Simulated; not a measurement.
# S8Au4HgGe2, a composed functional: a self-consistent calculation at fixed positions

Program: an electronic-structure code (development build), plane waves with its own PAW datasets. The cell is a crystal's, with a point defect. It was generated, and needn't be a real material.

## Input

Lengths are in Å, energies in eV and positions fractional. Keys for the starting density, mixing and convergence are left out.

```yaml
crystal:
  lattice:
    - [7.898716, 0.045365, 0.012501]
    - [0.03866, 6.750059, -0.027211]
    - [0.010237, -0.026149, 6.528698]
  atoms:
    - { symbol: S, position: [0.241683, 0.339872, 0.319216] }
    - { symbol: S, position: [0.263014, 0.658175, 0.821115] }
    - { symbol: S, position: [0.812738, 0.323125, 0.324805] }
    - { symbol: S, position: [0.712456, 0.643411, 0.847989] }
    - { symbol: S, position: [0.975534, 0.151424, 0.850782] }
    - { symbol: S, position: [0.505672, 0.793647, 0.325319] }
    - { symbol: Au, position: [0.258685, 0.313127, 0.995083] }
    - { symbol: Au, position: [0.273764, 0.668021, 0.487048] }
    - { symbol: Au, position: [0.777669, 0.321435, 0.995129] }
    - { symbol: Au, position: [0.734814, 0.686023, 0.508939] }
    - { symbol: S, position: [0.981431, 0.882966, 0.400995] }
    - { symbol: S, position: [0.502539, 0.150298, 0.908712] }
    - { symbol: Hg, position: [0.491902, 0.165508, 0.514452] }
    - { symbol: Ge, position: [0.014643, 0.168539, 0.513048] }
    - { symbol: Ge, position: [0.492741, 0.841574, 0.030182] }
kpoints:
  mp_grid: { grid: [3, 3, 3], shift: [0.5, 0.5, 0.5] }
magnetization:
  spin_polarized: false
scf:
  occupations: { method: gaussian, width: 0.0102 }
  lower_state_search: "off"
hamiltonian:
  pseudopotentials: { kind: paw }
  xc: { exchange: r2scan, correlation: pbesol }
basis:
  ecutwfc: 500
```

## Result

- Free energy: -82432.8714 eV per cell, -5495.5248 eV per atom (its zero depends on the PAW datasets)
- Energy extrapolated to zero smearing: -82432.8712 eV per cell
- Valence electrons: 172
- k-points at the start of the run: 14
- Spin: not polarised

Electrons near each atom are the smooth valence density's integral over a sphere (radii in Å: S 1.32, Au 1.40, Hg 1.40, Ge 1.40). The spheres may overlap, only waves up to 11 Å⁻¹ are summed, and the values aren't ionic charges.

| Atom | Electrons |
|---|---|
| S 1 | 5.63 |
| S 2 | 5.41 |
| S 3 | 5.55 |
| S 4 | 5.46 |
| S 5 | 5.60 |
| S 6 | 5.93 |
| Au 7 | 18.12 |
| Au 8 | 18.08 |
| Au 9 | 18.26 |
| Au 10 | 18.01 |
| S 11 | 5.48 |
| S 12 | 5.55 |
| Hg 13 | 18.44 |
| Ge 14 | 13.31 |
| Ge 15 | 13.32 |

Long-wave Fourier components of the smooth valence density, as its integral over the cell times exp(-iG·r), in electrons:

| h k l | d, Å | Re | Im |
|---|---|---|---|
| 1 0 0 | 7.898 | -19.9 | -1.64 |
| 0 1 0 | 6.750 | -6.72 | -16.8 |
| 0 0 1 | 6.529 | -16.3 | -0.05 |
| 1 1 0 | 5.161 | -8.26 | -14.3 |
| 1 -1 0 | 5.102 | -3.75 | 15.9 |
| 1 0 1 | 5.040 | -7.51 | 2.97 |
| 1 0 -1 | 5.024 | -3.32 | 0.14 |
| 0 1 -1 | 4.712 | -9.26 | -24.1 |
| 0 1 1 | 4.674 | -4.61 | -24.3 |
| 1 1 -1 | 4.056 | -2.82 | -13.7 |
| 1 1 1 | 4.040 | -7.48 | -11.1 |
| 1 -1 1 | 4.036 | -5.17 | 11.0 |
| 1 -1 -1 | 4.004 | -14.9 | 5.70 |
| 2 0 0 | 3.949 | -16.9 | 11.2 |

This state isn't known to be the ground state.
